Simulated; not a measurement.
# Eu2KS4, r2SCAN: a self-consistent calculation at fixed positions

Program: an electronic-structure code (development build), plane waves with its own PAW datasets. The cell is a crystal's, with a point defect. It was generated, and needn't be a real material.

## Input

Lengths are in Å, energies in eV and positions fractional. Keys for the starting density, mixing and convergence are left out.

```yaml
crystal:
  lattice:
    - [6.208901, 3.589479, 0.055877]
    - [-2.032019, 3.524329, -0.009155]
    - [2.127346, 1.21105, 7.349314]
  atoms:
    - { symbol: Eu, position: [0.991252, 0.540654, 0.526484] }
    - { symbol: Eu, position: [0.502486, 0.010675, 0.501722] }
    - { symbol: K, position: [0.002511, 0.99856, 0.996942] }
    - { symbol: S, position: [0.282968, 0.470541, 0.672308] }
    - { symbol: S, position: [0.759906, 0.941226, 0.728404] }
    - { symbol: S, position: [0.277653, 0.996396, 0.276856] }
    - { symbol: S, position: [0.702276, 0.495097, 0.311957] }
kpoints:
  mp_grid: { grid: [3, 5, 3], shift: [0.5, 0.0, 0.5] }
magnetization:
  spin_polarized: false
scf:
  occupations: { method: fermi_dirac }
hamiltonian:
  pseudopotentials: { kind: paw }
  xc: r2scan
total_charge: 1
basis:
  ecutwfc: 500
```

## Result

- Free energy: -22727.2425 eV per cell, -3246.7489 eV per atom (its zero depends on the PAW datasets)
- Energy extrapolated to zero smearing: -22727.1445 eV per cell
- Valence electrons: 66
- k-points at the start of the run: 23
- Spin: not polarised

Electrons near each atom are the smooth valence density's integral over a sphere (radii in Å: Eu 1.40, K 1.40, S 1.32). The spheres may overlap, only waves up to 11 Å⁻¹ are summed, and the values aren't ionic charges.

| Atom | Electrons |
|---|---|
| Eu 1 | 14.59 |
| Eu 2 | 14.70 |
| K 3 | 7.80 |
| S 4 | 5.34 |
| S 5 | 5.25 |
| S 6 | 5.06 |
| S 7 | 5.25 |

Long-wave Fourier components of the smooth valence density, as its integral over the cell times exp(-iG·r), in electrons:

| h k l | d, Å | Re | Im |
|---|---|---|---|
| 0 0 1 | 7.330 | -27.9 | 2.60 |
| 1 0 0 | 6.787 | 4.37 | 0.88 |
| 1 0 1 | 6.050 | 7.53 | 3.52 |
| 1 0 -1 | 4.330 | 8.53 | -3.83 |
| 0 1 0 | 4.068 | 6.40 | 2.94 |
| 1 0 2 | 3.775 | 3.80 | -3.68 |
| 0 0 2 | 3.665 | 16.6 | -3.91 |
| 0 1 -1 | 3.564 | 8.30 | -0.31 |
| 0 1 1 | 3.550 | 5.96 | -3.36 |
| 2 0 1 | 3.548 | -14.6 | 0.42 |
| 1 1 0 | 3.493 | -15.8 | 3.17 |
| 1 -1 0 | 3.485 | -12.1 | -4.40 |
| 2 0 0 | 3.393 | 14.9 | 1.63 |
| 1 -1 1 | 3.378 | 14.2 | 4.11 |

This state isn't known to be the ground state.
